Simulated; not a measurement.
# Sn4Er4Au4, PBE: a self-consistent calculation at fixed positions

Program: an electronic-structure code (development build), plane waves with its own PAW datasets. The cell is strained, with displaced atoms. It was generated, and needn't be a real material.

## Input

Lengths are in Å, energies in eV and positions fractional. Keys for the starting density, mixing and convergence are left out.

```yaml
crystal:
  lattice:
    - [-3.091891, 6.649531, 3.11533]
    - [3.272903, -3.413168, 6.588479]
    - [3.160983, 3.347699, 0.023225]
  atoms:
    - { symbol: Sn, position: [0.988925, 0.003842, 0.983237] }
    - { symbol: Sn, position: [0.997426, 0.505189, 0.502246] }
    - { symbol: Sn, position: [0.504106, 0.765625, 0.751148] }
    - { symbol: Sn, position: [0.505919, 0.252444, 0.258686] }
    - { symbol: Er, position: [0.242171, 0.363369, 0.894375] }
    - { symbol: Er, position: [0.243968, 0.878097, 0.363262] }
    - { symbol: Er, position: [0.760006, 0.116447, 0.596476] }
    - { symbol: Er, position: [0.747128, 0.640269, 0.123972] }
    - { symbol: Au, position: [0.121175, 0.180026, 0.444313] }
    - { symbol: Au, position: [0.123503, 0.68029, 0.930603] }
    - { symbol: Au, position: [0.62523, 0.93471, 0.160836] }
    - { symbol: Au, position: [0.628145, 0.447893, 0.713143] }
kpoints:
  mp_grid: { grid: [3, 3, 4], shift: [0.0, 0.5, 0.5] }
magnetization:
  spin_polarized: false
scf:
  occupations: { method: fermi_dirac }
  lower_state_search: "off"
hamiltonian:
  pseudopotentials: { kind: paw }
  xc: pbe
basis:
  ecutwfc: 420
```

## Result

- Free energy: -125045.3435 eV per cell, -10420.4453 eV per atom (its zero depends on the PAW datasets)
- Energy extrapolated to zero smearing: -125044.1613 eV per cell
- Valence electrons: 220
- k-points at the start of the run: 18
- Spin: not polarised

Electrons near each atom are the smooth valence density's integral over a sphere (radii in Å: Sn 1.40, Er 1.40, Au 1.40). The spheres may overlap, only waves up to 11 Å⁻¹ are summed, and the values aren't ionic charges.

| Atom | Electrons |
|---|---|
| Sn 1 | 12.48 |
| Sn 2 | 12.40 |
| Sn 3 | 12.43 |
| Sn 4 | 12.36 |
| Er 5 | 20.12 |
| Er 6 | 20.14 |
| Er 7 | 20.18 |
| Er 8 | 20.18 |
| Au 9 | 18.18 |
| Au 10 | 18.10 |
| Au 11 | 18.21 |
| Au 12 | 18.08 |

Long-wave Fourier components of the smooth valence density, as its integral over the cell times exp(-iG·r), in electrons:

| h k l | d, Å | Re | Im |
|---|---|---|---|
| 0 1 0 | 7.954 | 4.13 | 2.24 |
| 1 0 0 | 7.345 | 3.31 | 2.55 |
| 1 -1 0 | 6.006 | 4.05 | 3.19 |
| 1 1 0 | 4.941 | -3.31 | -1.28 |
| 1 0 1 | 4.454 | -4.98 | 1.40 |
| 0 0 1 | 4.322 | 3.89 | -0.48 |
| 1 -1 1 | 4.012 | 2.14 | 3.02 |
| 0 2 0 | 3.977 | -0.24 | -1.51 |
| 0 1 1 | 3.869 | -3.97 | 0.67 |
| 1 -2 0 | 3.820 | -25.8 | 58.9 |
| 1 1 1 | 3.772 | -28.1 | 50.4 |
| 0 1 -1 | 3.730 | -27.3 | 55.0 |
| 2 0 0 | 3.672 | -26.6 | -55.5 |
| 2 -1 0 | 3.611 | -3.76 | 4.30 |

This state isn't known to be the ground state.
